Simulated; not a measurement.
# Li4O8W2, PBE: a self-consistent calculation at fixed positions

Program: an electronic-structure code (development build), plane waves with its own PAW datasets. The cell matches entry 1527546 of the Crystallography Open Database, at 1.004 times its volume per atom.

## Input

Lengths are in Å, energies in eV and positions fractional. Keys for the starting density, mixing and convergence are left out.

```yaml
crystal:
  lattice:
    - [4.882237, 2.980503, 0.0]
    - [4.882237, -2.980503, 0.0]
    - [0.050609, 0.0, -4.999615]
  atoms:
    - { symbol: Li, position: [0.652, 0.946, 0.754] }
    - { symbol: Li, position: [0.054, 0.348, 0.746] }
    - { symbol: Li, position: [0.348, 0.054, 0.246] }
    - { symbol: Li, position: [0.946, 0.652, 0.254] }
    - { symbol: O, position: [0.2683, 0.9843, 0.8779] }
    - { symbol: O, position: [0.0157, 0.7317, 0.6221] }
    - { symbol: O, position: [0.7317, 0.0157, 0.1221] }
    - { symbol: O, position: [0.9843, 0.2683, 0.3779] }
    - { symbol: W, position: [0.32837, 0.67163, 0.75] }
    - { symbol: W, position: [0.67163, 0.32837, 0.25] }
    - { symbol: O, position: [0.4929, 0.2925, 0.5585] }
    - { symbol: O, position: [0.7075, 0.5071, 0.9415] }
    - { symbol: O, position: [0.5071, 0.7075, 0.4415] }
    - { symbol: O, position: [0.2925, 0.4929, 0.0585] }
kpoints:
  mp_grid: { grid: [4, 4, 4], shift: [0.5, 0.5, 0.0] }
magnetization:
  spin_polarized: false
scf:
  occupations: { method: fermi_dirac }
  lower_state_search: "off"
hamiltonian:
  pseudopotentials: { kind: paw }
  xc: pbe
basis:
  ecutwfc: 420
```

## Result

- Free energy: -26139.5592 eV per cell, -1867.1114 eV per atom (its zero depends on the PAW datasets)
- Energy extrapolated to zero smearing: -26139.5592 eV per cell
- Valence electrons: 88
- k-points at the start of the run: 22
- Spin: not polarised

Electrons near each atom are the smooth valence density's integral over a sphere (radii in Å: Li 1.40, O 0.95, W 1.40). The spheres may overlap, only waves up to 11 Å⁻¹ are summed, and the values aren't ionic charges.

| Atom | Electrons |
|---|---|
| Li 1 | 3.30 |
| Li 2 | 3.30 |
| Li 3 | 3.30 |
| Li 4 | 3.30 |
| O 5 | 5.80 |
| O 6 | 5.80 |
| O 7 | 5.80 |
| O 8 | 5.80 |
| W 9 | 13.71 |
| W 10 | 13.71 |
| O 11 | 5.78 |
| O 12 | 5.78 |
| O 13 | 5.78 |
| O 14 | 5.78 |

Long-wave Fourier components of the smooth valence density, as the integral over the cell of the density times exp(-iG·r), in electrons:

| h k l | d, Å | Re | Im |
|---|---|---|---|
| 0 1 0 | 5.088 | -12.5 | 0.00 |
| 1 0 0 | 5.088 | -12.5 | 0.00 |
| 1 1 0 | 4.882 | 17.6 | 0.00 |
| 0 1 1 | 3.575 | -15.8 | 0.00 |
| 1 0 1 | 3.575 | 15.8 | 0.00 |
| 0 1 -1 | 3.557 | 18.3 | 0.00 |
| 1 0 -1 | 3.557 | -18.3 | 0.00 |
| 1 -1 0 | 2.981 | -8.25 | 0.00 |
| 1 2 0 | 2.857 | -11.6 | 0.00 |
| 2 1 0 | 2.857 | -11.6 | 0.00 |
| 1 -1 1 | 2.560 | -0.04 | 0.00 |
| 1 -1 -1 | 2.560 | 0.04 | 0.00 |
| 0 2 0 | 2.544 | -3.83 | 0.00 |
| 2 0 0 | 2.544 | -3.83 | 0.00 |

This state isn't known to be the ground state.
